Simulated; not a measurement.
# Rh2O8Li6, r2SCAN: a self-consistent calculation at fixed positions

Program: an electronic-structure code (development build), plane waves with its own PAW datasets. The cell is a known structure type with other elements put in, at an estimated volume. It was generated, and needn't be a real material.

## Input

Lengths are in Å, energies in eV and positions fractional. Keys for the starting density, mixing and convergence are left out.

```yaml
crystal:
  lattice:
    - [5.084369, 0.0, 0.0]
    - [0.0, 5.829744, 0.0]
    - [-1.742322, 0.0, 4.77686]
  atoms:
    - { symbol: Rh, position: [0.25, 0.8645, 0.0] }
    - { symbol: Rh, position: [0.75, 0.1355, 0.0] }
    - { symbol: O, position: [0.012, 0.6292, 0.749] }
    - { symbol: O, position: [0.488, 0.6292, 0.251] }
    - { symbol: O, position: [0.988, 0.3708, 0.251] }
    - { symbol: O, position: [0.512, 0.3708, 0.749] }
    - { symbol: O, position: [0.498, 0.1156, 0.227] }
    - { symbol: O, position: [0.002, 0.1156, 0.773] }
    - { symbol: O, position: [0.502, 0.8844, 0.773] }
    - { symbol: O, position: [0.998, 0.8844, 0.227] }
    - { symbol: Li, position: [0.75, 0.579, 0.0] }
    - { symbol: Li, position: [0.25, 0.421, 0.0] }
    - { symbol: Li, position: [0.75, 0.816, 0.5] }
    - { symbol: Li, position: [0.25, 0.184, 0.5] }
    - { symbol: Li, position: [0.75, 0.454, 0.5] }
    - { symbol: Li, position: [0.25, 0.546, 0.5] }
kpoints:
  mp_grid: { grid: [4, 3, 4], shift: [0.5, 0.0, 0.5] }
magnetization:
  spin_polarized: false
scf:
  occupations: { method: fermi_dirac, width: 0.0168 }
  lower_state_search: "off"
hamiltonian:
  pseudopotentials: { kind: paw }
  xc: r2scan
basis:
  ecutwfc: 500
```

## Result

- Free energy: -18612.9070 eV per cell, -1163.3067 eV per atom (its zero depends on the PAW datasets)
- Energy extrapolated to zero smearing: -18612.8972 eV per cell
- Valence electrons: 100
- k-points at the start of the run: 16
- Spin: not polarised

Electrons near each atom are the smooth valence density's integral over a sphere (radii in Å: Rh 1.40, O 0.95, Li 1.40). The spheres may overlap, only waves up to 11 Å⁻¹ are summed, and the values aren't ionic charges.

| Atom | Electrons |
|---|---|
| Rh 1 | 16.77 |
| Rh 2 | 16.77 |
| O 3 | 5.72 |
| O 4 | 5.72 |
| O 5 | 5.72 |
| O 6 | 5.72 |
| O 7 | 5.64 |
| O 8 | 5.64 |
| O 9 | 5.64 |
| O 10 | 5.64 |
| Li 11 | 3.88 |
| Li 12 | 3.88 |
| Li 13 | 3.81 |
| Li 14 | 3.81 |
| Li 15 | 4.09 |
| Li 16 | 4.09 |

Long-wave Fourier components of the smooth valence density, as its integral over the cell times exp(-iG·r), in electrons:

| h k l | d, Å | Re | Im |
|---|---|---|---|
| 0 1 0 | 5.830 | 13.2 | 0.00 |
| 0 0 1 | 4.777 | 25.6 | 0.00 |
| 0 1 1 | 3.695 | 16.7 | 0.00 |
| 0 1 -1 | 3.695 | 16.7 | 0.00 |
| 1 1 0 | 3.695 | 14.4 | 0.00 |
| 1 -1 0 | 3.695 | -14.4 | 0.00 |
| 1 1 -1 | 3.389 | 19.3 | 0.00 |
| 1 -1 -1 | 3.389 | -19.3 | 0.00 |
| 0 2 0 | 2.915 | 1.13 | 0.00 |
| 1 1 1 | 2.607 | 13.1 | 0.00 |
| 1 -1 1 | 2.607 | -13.1 | 0.00 |
| 2 0 -1 | 2.507 | -14.9 | 0.00 |
| 0 2 1 | 2.488 | -0.68 | 0.00 |
| 0 2 -1 | 2.488 | -0.68 | 0.00 |

This state isn't known to be the ground state.
